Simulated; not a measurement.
# LiCs2Pb6Ga, r2SCAN: a self-consistent calculation at fixed positions

Program: an electronic-structure code (development build), plane waves with its own PAW datasets. The cell is a known structure type with other elements put in, at an estimated volume. It was generated, and needn't be a real material.

## Input

Lengths are in Å, energies in eV and positions fractional. Keys for the starting density, mixing and convergence are left out.

```yaml
crystal:
  lattice:
    - [3.697367, 6.404024, 0.0]
    - [-3.697367, 6.404024, 0.0]
    - [0.0, 0.0, 6.018501]
  atoms:
    - { symbol: Li, position: [0.0, 0.0, 0.5] }
    - { symbol: Cs, position: [0.3333, 0.3333, 0.2699] }
    - { symbol: Cs, position: [0.6666, 0.6667, 0.7301] }
    - { symbol: Pb, position: [0.1388, 0.1392, 0.7618] }
    - { symbol: Pb, position: [0.722, 0.1388, 0.7618] }
    - { symbol: Pb, position: [0.1392, 0.722, 0.7618] }
    - { symbol: Pb, position: [0.278, 0.8608, 0.2382] }
    - { symbol: Pb, position: [0.8608, 0.8612, 0.2382] }
    - { symbol: Pb, position: [0.8612, 0.278, 0.2382] }
    - { symbol: Ga, position: [0.0, 0.0, 0.0] }
kpoints:
  mp_grid: { grid: [3, 3, 3], shift: [0.0, 0.0, 0.0] }
magnetization:
  spin_polarized: false
scf:
  occupations: { method: tetrahedron }
  lower_state_search: "off"
hamiltonian:
  pseudopotentials: { kind: paw }
  xc: r2scan
basis:
  ecutwfc: 500
```

## Result

- Free energy: -86882.7240 eV per cell, -8688.2724 eV per atom (its zero depends on the PAW datasets)
- Valence electrons: 118
- k-points at the start of the run: 10
- Spin: not polarised

Electrons near each atom are the smooth valence density's integral over a sphere (radii in Å: Li 1.40, Cs 1.40, Pb 1.40, Ga 1.40). The spheres may overlap, only waves up to 11 Å⁻¹ are summed, and the values aren't ionic charges.

| Atom | Electrons |
|---|---|
| Li 1 | 4.14 |
| Cs 2 | 6.71 |
| Cs 3 | 6.71 |
| Pb 4 | 12.34 |
| Pb 5 | 12.34 |
| Pb 6 | 12.34 |
| Pb 7 | 12.34 |
| Pb 8 | 12.34 |
| Pb 9 | 12.34 |
| Ga 10 | 13.95 |

Long-wave Fourier components of the smooth valence density, as its integral over the cell times exp(-iG·r), in electrons:

| h k l | d, Å | Re | Im |
|---|---|---|---|
| 0 1 0 | 6.404 | 34.1 | 0.00 |
| 1 1 0 | 6.404 | 34.1 | 0.00 |
| 1 0 0 | 6.404 | 34.1 | 0.00 |
| 0 0 1 | 6.019 | 12.6 | 0.00 |
| 0 1 1 | 4.386 | 13.1 | 0.00 |
| 0 1 -1 | 4.386 | 8.36 | 0.00 |
| 1 0 1 | 4.386 | 13.1 | 0.00 |
| 1 0 -1 | 4.386 | 8.36 | 0.00 |
| 1 1 1 | 4.386 | 8.36 | 0.00 |
| 1 1 -1 | 4.386 | 13.1 | 0.00 |
| 1 2 0 | 3.697 | 7.25 | 0.09 |
| 1 -1 0 | 3.697 | 7.25 | 0.09 |
| 2 1 0 | 3.697 | 7.25 | -0.08 |
| 0 2 0 | 3.202 | -12.6 | 0.00 |

This state isn't known to be the ground state.
